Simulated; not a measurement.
# F6ZrVNd2Na4, r2SCAN: a self-consistent calculation at fixed positions

Program: an electronic-structure code (development build), plane waves with its own PAW datasets. The cell is a stack of two films. It was generated, and needn't be a real material.

## Input

Lengths are in Å, energies in eV and positions fractional. Keys for the starting density, mixing and convergence are left out.

```yaml
crystal:
  lattice:
    - [5.729922, 0.000835, -0.003945]
    - [2.865684, 4.945927, 0.00529]
    - [-0.006825, 0.014507, 9.903058]
  atoms:
    - { symbol: F, position: [0.567173, 0.819381, 0.151745] }
    - { symbol: F, position: [0.743132, 0.928064, 0.409641] }
    - { symbol: F, position: [0.202264, 0.463881, 0.417839] }
    - { symbol: F, position: [0.058978, 0.292142, 0.158112] }
    - { symbol: F, position: [0.722514, 0.419066, 0.382189] }
    - { symbol: F, position: [0.080462, 0.776906, 0.165769] }
    - { symbol: Zr, position: [0.28165, 0.915634, 0.052753] }
    - { symbol: V, position: [0.929934, 0.588103, 0.289946] }
    - { symbol: Nd, position: [0.535044, 0.110029, 0.742699] }
    - { symbol: Nd, position: [0.891242, 0.439852, 0.854511] }
    - { symbol: Na, position: [0.993534, 0.642741, 0.583013] }
    - { symbol: Na, position: [0.035555, 0.087284, 0.581046] }
    - { symbol: Na, position: [0.534089, 0.626353, 0.569223] }
    - { symbol: Na, position: [0.164873, 0.812621, 0.807423] }
kpoints:
  mp_grid: { grid: [4, 4, 2], shift: [0.0, 0.0, 0.0] }
magnetization:
  spin_polarized: false
scf:
  occupations: { method: fermi_dirac, width: 0.0453 }
  lower_state_search: standard
hamiltonian:
  pseudopotentials: { kind: paw }
  xc: r2scan
basis:
  ecutwfc: 500
```

## Result

- Free energy: -32609.8876 eV per cell, -2329.2777 eV per atom (its zero depends on the PAW datasets)
- Energy extrapolated to zero smearing: -32609.7255 eV per cell
- Valence electrons: 131
- k-points at the start of the run: 20
- Spin: not polarised

Electrons near each atom are the smooth valence density's integral over a sphere (radii in Å: F 0.96, Zr 1.40, V 1.40, Nd 1.40, Na 1.40). The spheres may overlap, only waves up to 11 Å⁻¹ are summed, and the values aren't ionic charges.

| Atom | Electrons |
|---|---|
| F 1 | 6.88 |
| F 2 | 6.69 |
| F 3 | 6.76 |
| F 4 | 6.76 |
| F 5 | 6.70 |
| F 6 | 6.76 |
| Zr 7 | 10.62 |
| V 8 | 12.40 |
| Nd 9 | 11.61 |
| Nd 10 | 11.61 |
| Na 11 | 8.75 |
| Na 12 | 8.44 |
| Na 13 | 8.49 |
| Na 14 | 8.65 |

Long-wave Fourier components of the smooth valence density, as its integral over the cell times exp(-iG·r), in electrons:

| h k l | d, Å | Re | Im |
|---|---|---|---|
| 0 0 1 | 9.903 | -10.8 | -1.11 |
| 1 1 0 | 4.959 | -13.3 | -11.0 |
| 1 0 0 | 4.957 | 23.8 | 2.00 |
| 0 0 2 | 4.952 | -9.52 | -4.77 |
| 0 1 0 | 4.946 | -7.77 | 18.5 |
| 1 0 -1 | 4.438 | -5.06 | -5.06 |
| 1 1 1 | 4.434 | -0.91 | -3.30 |
| 1 1 -1 | 4.433 | 2.19 | -27.9 |
| 0 1 1 | 4.430 | 22.3 | 10.6 |
| 1 0 1 | 4.428 | 1.32 | -22.7 |
| 0 1 -1 | 4.419 | 4.61 | -8.78 |
| 1 0 -2 | 3.508 | 10.3 | -7.79 |
| 1 1 2 | 3.504 | 0.99 | -14.2 |
| 0 1 2 | 3.504 | 11.0 | -16.2 |

This state isn't known to be the ground state.
